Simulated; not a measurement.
# Ba2Ti2O6, PBE +U: a self-consistent calculation at fixed positions

Program: an electronic-structure code (development build), plane waves with its own PAW datasets. The cell matches entry 9016152 of the Crystallography Open Database, at 0.990 times its volume per atom.

## Input

Lengths are in Å, energies in eV and positions fractional. Keys for the starting density, mixing and convergence are left out.

```yaml
crystal:
  lattice:
    - [4.00226443, 3.9908923, 0.0]
    - [3.97956003, -3.9908923, 0.0]
    - [0.0113522, 0.0113223, 3.99088233]
  atoms:
    - { symbol: Ba, position: [0.0, 0.0, 0.0] }
    - { symbol: Ba, position: [0.5, 0.5, 0.0] }
    - { symbol: Ti, position: [0.4845, 0.0, 0.4845] }
    - { symbol: Ti, position: [0.9845, 0.5, 0.4845] }
    - { symbol: O, position: [0.0086, 0.5, 0.0175] }
    - { symbol: O, position: [0.5086, 0.0, 0.0175] }
    - { symbol: O, position: [0.26305, 0.75445, 0.5086] }
    - { symbol: O, position: [0.76305, 0.25445, 0.5086] }
    - { symbol: O, position: [0.26305, 0.24555, 0.5086] }
    - { symbol: O, position: [0.76305, 0.74555, 0.5086] }
kpoints:
  mp_grid: { grid: [3, 3, 5], shift: [0.5, 0.5, 0.0] }
magnetization:
  spin_polarized: true
scf:
  occupations: { method: fermi_dirac }
hamiltonian:
  pseudopotentials: { kind: paw }
  xc: pbe
  hubbard:
    projectors: all-electron-ortho-atomic
    sites: [{ species: Ti, l: d, u_eff: 3.78 }]
basis:
  ecutwfc: 420
```

## Result

- Free energy: -20312.4612 eV per cell, -2031.2461 eV per atom (its zero depends on the PAW datasets)
- Energy extrapolated to zero smearing: -20312.4612 eV per cell
- Valence electrons: 80
- k-points at the start of the run: 16
- Spin: collinear, with every site's spin moment under 0.01 μB

Electrons near each atom are the smooth valence density's integral over a sphere (radii in Å: Ba 1.40, Ti 1.40, O 0.95). The spheres may overlap, only waves up to 11 Å⁻¹ are summed, and the values aren't ionic charges.

| Atom | Electrons |
|---|---|
| Ba 1 | 7.46 |
| Ba 2 | 7.46 |
| Ti 3 | 11.92 |
| Ti 4 | 11.92 |
| O 5 | 5.75 |
| O 6 | 5.75 |
| O 7 | 5.75 |
| O 8 | 5.75 |
| O 9 | 5.75 |
| O 10 | 5.75 |

Long-wave Fourier components of the smooth valence density, as its integral over the cell times exp(-iG·r), in electrons:

| h k l | d, Å | Re | Im |
|---|---|---|---|
| 0 0 1 | 3.991 | -16.9 | -1.73 |
| 1 1 0 | 3.991 | -16.9 | -1.73 |
| 1 -1 0 | 3.991 | -16.9 | -1.73 |
| 1 -1 1 | 2.826 | 10.9 | 4.64 |
| 1 1 1 | 2.826 | 10.9 | 4.64 |
| 2 0 0 | 2.826 | 10.9 | 4.64 |
| 1 1 -1 | 2.818 | 10.9 | 0.00 |
| 1 -1 -1 | 2.818 | 10.9 | 0.00 |
| 0 2 0 | 2.818 | 10.9 | 0.00 |
| 2 0 1 | 2.311 | 14.2 | -8.12 |
| 0 2 1 | 2.302 | 14.1 | -2.72 |
| 0 2 -1 | 2.302 | 14.1 | 2.72 |
| 2 0 -1 | 2.302 | 14.1 | -2.72 |
| 0 0 2 | 1.995 | 29.2 | -0.86 |

This state isn't known to be the ground state.
